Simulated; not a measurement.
# Y2Fe4, a composed functional: a self-consistent calculation at fixed positions

Program: an electronic-structure code (development build), plane waves with its own PAW datasets. The cell is a known structure type with other elements put in, at an estimated volume. It was generated, and needn't be a real material.

## Input

Lengths are in Å, energies in eV and positions fractional. Keys for the starting density, mixing and convergence are left out.

```yaml
crystal:
  lattice:
    - [0.0, 3.847065, 3.847065]
    - [3.847065, 0.0, 3.847065]
    - [3.847065, 3.847065, 0.0]
  atoms:
    - { symbol: "Y", position: [0.0, 0.0, 0.0] }
    - { symbol: "Y", position: [0.25, 0.25, 0.25] }
    - { symbol: Fe, position: [0.625, 0.625, 0.625] }
    - { symbol: Fe, position: [0.125, 0.625, 0.625] }
    - { symbol: Fe, position: [0.625, 0.625, 0.125] }
    - { symbol: Fe, position: [0.625, 0.125, 0.625] }
kpoints:
  mp_grid: { grid: [2, 2, 2], shift: [0, 0, 0] }
magnetization:
  spin_polarized: false
scf:
  occupations: { method: fermi_dirac, width: 0.0829 }
hamiltonian:
  pseudopotentials: { kind: paw }
  xc:
    exchange: pbe
    correlation: pbe
    exx: { coeff: 0.218, omega: 0.29 }
basis:
  ecutwfc: 420
```

## Result

The hybrid ran on the mesh above. Its free energy and density were then corrected to a 4×4×4 mesh, by adding the change that a PBE run showed between the two meshes.

- Free energy: -25610.6046 eV per cell, -4268.4341 eV per atom (its zero depends on the PAW datasets)
- Valence electrons: 86
- k-points at the start of the run: 3
- Spin: not polarised

Electrons near each atom are the smooth valence density's integral over a sphere (radii in Å: Y 1.40, Fe 1.40). The spheres may overlap, only waves up to 11 Å⁻¹ are summed, and the values aren't ionic charges.

| Atom | Electrons |
|---|---|
| Y 1 | 8.81 |
| Y 2 | 8.81 |
| Fe 3 | 15.45 |
| Fe 4 | 15.45 |
| Fe 5 | 15.45 |
| Fe 6 | 15.45 |

Long-wave Fourier components of the smooth valence density, as its integral over the cell times exp(-iG·r), in electrons:

| h k l | d, Å | Re | Im |
|---|---|---|---|
| 0 1 0 | 4.442 | -11.8 | 11.8 |
| 1 0 0 | 4.442 | -11.8 | 11.8 |
| 1 1 1 | 4.442 | -11.8 | -11.8 |
| 0 0 1 | 4.442 | -11.8 | 11.8 |
| 1 2 1 | 2.720 | 9.15 | 0.00 |
| 1 -1 0 | 2.720 | 9.15 | 0.00 |
| 2 1 1 | 2.720 | 9.15 | 0.00 |
| 0 1 -1 | 2.720 | 9.15 | 0.00 |
| 1 0 -1 | 2.720 | 9.15 | 0.00 |
| 1 1 2 | 2.720 | 9.15 | 0.00 |
| 0 2 1 | 2.320 | 17.2 | 17.2 |
| 1 2 0 | 2.320 | 17.2 | 17.2 |
| 1 -1 1 | 2.320 | 17.2 | -17.2 |
| 1 -1 -1 | 2.320 | 17.2 | 17.2 |

This state isn't known to be the ground state.
